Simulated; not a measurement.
# Ba8As8Zn4, a composed functional: a self-consistent calculation at fixed positions

Program: an electronic-structure code (development build), plane waves with its own PAW datasets. The cell is disordered. It was generated, and needn't be a real material.

## Input

Lengths are in Å, energies in eV and positions fractional. Keys for the starting density, mixing and convergence are left out.

```yaml
crystal:
  lattice:
    - [8.908069, 0.49559, -1.073084]
    - [0.074359, 9.691842, -0.616967]
    - [0.848269, -1.034186, 7.642001]
  atoms:
    - { symbol: Ba, position: [0.903857, 0.925287, 0.186338] }
    - { symbol: Ba, position: [0.024788, 0.399246, 0.668324] }
    - { symbol: Ba, position: [0.520398, 0.678201, 0.097037] }
    - { symbol: Ba, position: [0.461795, 0.355401, 0.742556] }
    - { symbol: Ba, position: [0.557806, 0.993906, 0.464739] }
    - { symbol: Ba, position: [0.073477, 0.258076, 0.097348] }
    - { symbol: Ba, position: [0.167716, 0.762297, 0.820825] }
    - { symbol: Ba, position: [0.480831, 0.323197, 0.231907] }
    - { symbol: As, position: [0.246997, 0.168179, 0.430568] }
    - { symbol: As, position: [0.371006, 0.718737, 0.477148] }
    - { symbol: As, position: [0.810965, 0.154161, 0.729194] }
    - { symbol: As, position: [0.785774, 0.720626, 0.83384] }
    - { symbol: As, position: [0.505634, 0.845195, 0.783848] }
    - { symbol: As, position: [0.785766, 0.439652, 0.984826] }
    - { symbol: As, position: [0.785905, 0.227903, 0.415312] }
    - { symbol: As, position: [0.970377, 0.65387, 0.450544] }
    - { symbol: Zn, position: [0.171266, 0.68251, 0.212436] }
    - { symbol: Zn, position: [0.675532, 0.67064, 0.506027] }
    - { symbol: Zn, position: [0.104268, 0.973746, 0.545471] }
    - { symbol: Zn, position: [0.301215, 0.065928, 0.804823] }
kpoints:
  mp_grid: { grid: [2, 2, 3], shift: [0.0, 0.0, 0.0] }
magnetization:
  spin_polarized: false
scf:
  occupations: { method: fermi_dirac }
  lower_state_search: "off"
hamiltonian:
  pseudopotentials: { kind: paw }
  xc: { exchange: r2scan, correlation: pbe }
basis:
  ecutwfc: 500
```

## Result

- Free energy: -99931.1283 eV per cell, -4996.5564 eV per atom (its zero depends on the PAW datasets)
- Energy extrapolated to zero smearing: -99930.9597 eV per cell
- Valence electrons: 248
- k-points at the start of the run: 8
- Spin: not polarised

Electrons near each atom are the smooth valence density's integral over a sphere (radii in Å: Ba 1.40, As 1.40, Zn 1.40). The spheres may overlap, only waves up to 11 Å⁻¹ are summed, and the values aren't ionic charges.

| Atom | Electrons |
|---|---|
| Ba 1 | 7.39 |
| Ba 2 | 7.41 |
| Ba 3 | 7.45 |
| Ba 4 | 7.35 |
| Ba 5 | 7.45 |
| Ba 6 | 7.37 |
| Ba 7 | 7.43 |
| Ba 8 | 7.36 |
| As 9 | 14.11 |
| As 10 | 13.98 |
| As 11 | 13.84 |
| As 12 | 13.92 |
| As 13 | 13.99 |
| As 14 | 13.90 |
| As 15 | 14.03 |
| As 16 | 13.90 |
| Zn 17 | 11.08 |
| Zn 18 | 11.02 |
| Zn 19 | 10.97 |
| Zn 20 | 11.10 |

Long-wave Fourier components of the smooth valence density, as the integral over the cell of the density times exp(-iG·r), in electrons:

| h k l | d, Å | Re | Im |
|---|---|---|---|
| 0 1 0 | 9.504 | 6.58 | 18.1 |
| 1 0 0 | 8.964 | 5.02 | 9.18 |
| 0 0 1 | 7.610 | -37.0 | 20.9 |
| 1 1 0 | 6.755 | 0.90 | -31.7 |
| 0 1 -1 | 6.598 | -13.3 | -16.7 |
| 1 -1 0 | 6.309 | -9.84 | -9.70 |
| 1 0 -1 | 5.810 | 9.94 | 21.9 |
| 1 0 1 | 5.793 | -15.6 | 2.67 |
| 0 1 1 | 5.447 | -23.0 | 15.0 |
| 1 1 -1 | 5.445 | -25.6 | 13.2 |
| 1 -1 1 | 5.191 | 3.65 | -5.32 |
| 0 2 0 | 4.752 | -52.2 | -28.8 |
| 1 1 1 | 4.733 | 19.0 | -20.1 |
| 1 -1 -1 | 4.580 | 5.30 | -1.83 |

This state isn't known to be the ground state.
